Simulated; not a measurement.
# Mn2Ba2Ge2, PBE: a self-consistent calculation at fixed positions

Program: an electronic-structure code (development build), plane waves with its own PAW datasets. The cell matches entry 1539729 of the Crystallography Open Database, at 1.039 times its volume per atom.

## Input

Lengths are in Å, energies in eV and positions fractional. Keys for the starting density, mixing and convergence are left out.

```yaml
crystal:
  lattice:
    - [4.579096, 0.0, 0.0]
    - [0.0, 4.579096, 0.0]
    - [0.0, 0.0, 8.00724]
  atoms:
    - { symbol: Mn, position: [0.0, 0.0, 0.0] }
    - { symbol: Mn, position: [0.5, 0.5, 0.0] }
    - { symbol: Ba, position: [0.0, 0.5, 0.168] }
    - { symbol: Ba, position: [0.5, 0.0, 0.832] }
    - { symbol: Ge, position: [0.0, 0.5, 0.688] }
    - { symbol: Ge, position: [0.5, 0.0, 0.312] }
kpoints:
  mp_grid: { grid: [4, 4, 3], shift: [0.5, 0.5, 0.0] }
magnetization:
  spin_polarized: false
scf:
  occupations: { method: fermi_dirac }
  lower_state_search: "off"
hamiltonian:
  pseudopotentials: { kind: paw }
  xc: pbe
basis:
  ecutwfc: 420
```

## Result

- Free energy: -28278.5356 eV per cell, -4713.0893 eV per atom (its zero depends on the PAW datasets)
- Energy extrapolated to zero smearing: -28278.3196 eV per cell
- Valence electrons: 78
- k-points at the start of the run: 6
- Spin: not polarised

Electrons near each atom are the smooth valence density's integral over a sphere (radii in Å: Mn 1.40, Ba 1.40, Ge 1.40). The spheres may overlap, only waves up to 11 Å⁻¹ are summed, and the values aren't ionic charges.

| Atom | Electrons |
|---|---|
| Mn 1 | 14.48 |
| Mn 2 | 14.48 |
| Ba 3 | 7.68 |
| Ba 4 | 7.68 |
| Ge 5 | 12.45 |
| Ge 6 | 12.45 |

Long-wave Fourier components of the smooth valence density, as its integral over the cell times exp(-iG·r), in electrons:

| h k l | d, Å | Re | Im |
|---|---|---|---|
| 0 0 1 | 8.007 | 26.7 | 0.00 |
| 0 0 2 | 4.004 | 3.01 | 0.00 |
| 0 1 1 | 3.975 | 0.00 | -11.4 |
| 0 1 -1 | 3.975 | 0.00 | 11.4 |
| 1 0 1 | 3.975 | 0.00 | 11.4 |
| 1 0 -1 | 3.975 | 0.00 | -11.4 |
| 1 1 0 | 3.238 | -5.84 | 0.00 |
| 1 -1 0 | 3.238 | -5.84 | 0.00 |
| 0 1 2 | 3.014 | 0.00 | 19.4 |
| 0 1 -2 | 3.014 | 0.00 | -19.4 |
| 1 0 2 | 3.014 | 0.00 | -19.4 |
| 1 0 -2 | 3.014 | 0.00 | 19.4 |
| 1 1 1 | 3.002 | 24.8 | 0.00 |
| 1 1 -1 | 3.002 | 24.8 | 0.00 |

This state isn't known to be the ground state.
